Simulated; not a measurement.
# CsP3Zn4As, BLYP: a self-consistent calculation at fixed positions

Program: an electronic-structure code (development build), plane waves with its own PAW datasets. The cell is a crystal's, with a point defect. It was generated, and needn't be a real material.

## Input

Lengths are in Å, energies in eV and positions fractional. Keys for the starting density, mixing and convergence are left out.

```yaml
crystal:
  lattice:
    - [4.132244, -0.071954, -0.097305]
    - [-0.071954, 4.044731, -0.127118]
    - [-0.246105, -0.321508, 10.615517]
  atoms:
    - { symbol: Cs, position: [0.012885, 0.008534, 0.496303] }
    - { symbol: P, position: [0.475307, 0.478218, 0.287652] }
    - { symbol: P, position: [0.534741, 0.49109, 0.714575] }
    - { symbol: P, position: [0.99848, 0.001432, 0.997558] }
    - { symbol: Zn, position: [0.971516, 0.47763, 0.16603] }
    - { symbol: Zn, position: [0.420694, 0.992977, 0.162351] }
    - { symbol: Zn, position: [0.968559, 0.464826, 0.859441] }
    - { symbol: Zn, position: [0.482597, 0.950698, 0.834196] }
    - { symbol: As, position: [0.43493, 0.337051, 0.998989] }
kpoints:
  mp_grid: { grid: [4, 5, 2], shift: [0.0, 0.0, 0.5] }
magnetization:
  spin_polarized: false
scf:
  occupations: { method: fermi_dirac, width: 0.0156 }
  lower_state_search: "off"
hamiltonian:
  pseudopotentials: { kind: paw }
  xc: blyp
basis:
  ecutwfc: 420
```

## Result

- Free energy: -26146.0610 eV per cell, -2905.1179 eV per atom (its zero depends on the PAW datasets)
- Energy extrapolated to zero smearing: -26146.0578 eV per cell
- Valence electrons: 87
- k-points at the start of the run: 20
- Spin: not polarised

Electrons near each atom are the smooth valence density's integral over a sphere (radii in Å: Cs 1.40, P 1.39, Zn 1.40, As 1.40). The spheres may overlap, only waves up to 11 Å⁻¹ are summed, and the values aren't ionic charges.

| Atom | Electrons |
|---|---|
| Cs 1 | 6.69 |
| P 2 | 4.60 |
| P 3 | 4.59 |
| P 4 | 4.92 |
| Zn 5 | 11.39 |
| Zn 6 | 11.64 |
| Zn 7 | 11.52 |
| Zn 8 | 11.65 |
| As 9 | 14.60 |

Long-wave Fourier components of the smooth valence density, as its integral over the cell times exp(-iG·r), in electrons:

| h k l | d, Å | Re | Im |
|---|---|---|---|
| 0 0 1 | 10.591 | 33.9 | -0.92 |
| 0 0 2 | 5.295 | -1.07 | 1.59 |
| 1 0 0 | 4.127 | -8.30 | -6.97 |
| 0 1 0 | 4.037 | -4.60 | -11.0 |
| 1 0 -1 | 3.910 | -5.67 | -3.08 |
| 0 1 -1 | 3.854 | -5.63 | -10.4 |
| 1 0 1 | 3.784 | -13.4 | -7.09 |
| 0 1 1 | 3.696 | -9.11 | -9.17 |
| 0 0 3 | 3.530 | -22.6 | 3.59 |
| 1 0 -2 | 3.334 | 4.59 | -3.62 |
| 0 1 -2 | 3.312 | 3.05 | -8.23 |
| 1 0 2 | 3.181 | -1.55 | -3.09 |
| 0 1 2 | 3.117 | 0.34 | -10.5 |
| 1 -1 0 | 2.941 | -16.1 | -8.38 |

This state isn't known to be the ground state.
